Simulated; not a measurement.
# Ag3Cd, a composed functional: a self-consistent calculation at fixed positions

Program: an electronic-structure code (development build), plane waves with its own PAW datasets. The cell is a known structure type with other elements put in, then strained and with its atoms displaced. It was generated, and needn't be a real material.

## Input

Lengths are in Å, energies in eV and positions fractional. Keys for the starting density, mixing and convergence are left out.

```yaml
crystal:
  lattice:
    - [4.090033, 0.021841, -0.082703]
    - [0.021841, 4.255823, 0.101795]
    - [-0.083145, 0.102339, 4.054388]
  atoms:
    - { symbol: Ag, position: [0.013027, 0.472312, 0.508791] }
    - { symbol: Ag, position: [0.547806, 0.981048, 0.480559] }
    - { symbol: Cd, position: [0.019769, 0.02066, 0.965915] }
    - { symbol: Ag, position: [0.50631, 0.546808, 0.022994] }
kpoints:
  mp_grid: { grid: [5, 4, 5], shift: [0.0, 0.0, 0.0] }
magnetization:
  spin_polarized: false
scf:
  occupations: { method: fermi_dirac }
  lower_state_search: "off"
hamiltonian:
  pseudopotentials: { kind: paw }
  xc: { exchange: r2scan, correlation: pbe }
basis:
  ecutwfc: 500
```

## Result

- Free energy: -31078.5795 eV per cell, -7769.6449 eV per atom (its zero depends on the PAW datasets)
- Energy extrapolated to zero smearing: -31078.5614 eV per cell
- Valence electrons: 77
- k-points at the start of the run: 51
- Spin: not polarised

Electrons near each atom are the smooth valence density's integral over a sphere (radii in Å: Ag 1.40, Cd 1.40). The spheres may overlap, only waves up to 11 Å⁻¹ are summed, and the values aren't ionic charges.

| Atom | Electrons |
|---|---|
| Ag 1 | 18.16 |
| Ag 2 | 18.17 |
| Cd 3 | 18.86 |
| Ag 4 | 18.15 |

Long-wave Fourier components of the smooth valence density, as its integral over the cell times exp(-iG·r), in electrons:

| h k l | d, Å | Re | Im |
|---|---|---|---|
| 0 1 0 | 4.252 | 1.44 | 1.52 |
| 1 0 0 | 4.087 | 1.31 | 1.86 |
| 0 0 1 | 4.048 | 0.41 | 0.21 |
| 0 1 1 | 3.007 | 2.25 | 5.01 |
| 1 1 0 | 2.964 | -0.04 | -6.37 |
| 1 0 -1 | 2.937 | -0.96 | -10.5 |
| 1 -1 0 | 2.929 | 1.90 | 11.4 |
| 0 1 -1 | 2.862 | -0.13 | 0.25 |
| 1 0 1 | 2.819 | 0.89 | 2.88 |
| 1 -1 -1 | 2.448 | 40.4 | -5.83 |
| 1 1 1 | 2.397 | 41.2 | -5.46 |
| 1 1 -1 | 2.386 | 40.2 | -8.56 |
| 1 -1 1 | 2.304 | 39.4 | -2.51 |
| 0 2 0 | 2.126 | 34.5 | -2.35 |

This state isn't known to be the ground state.
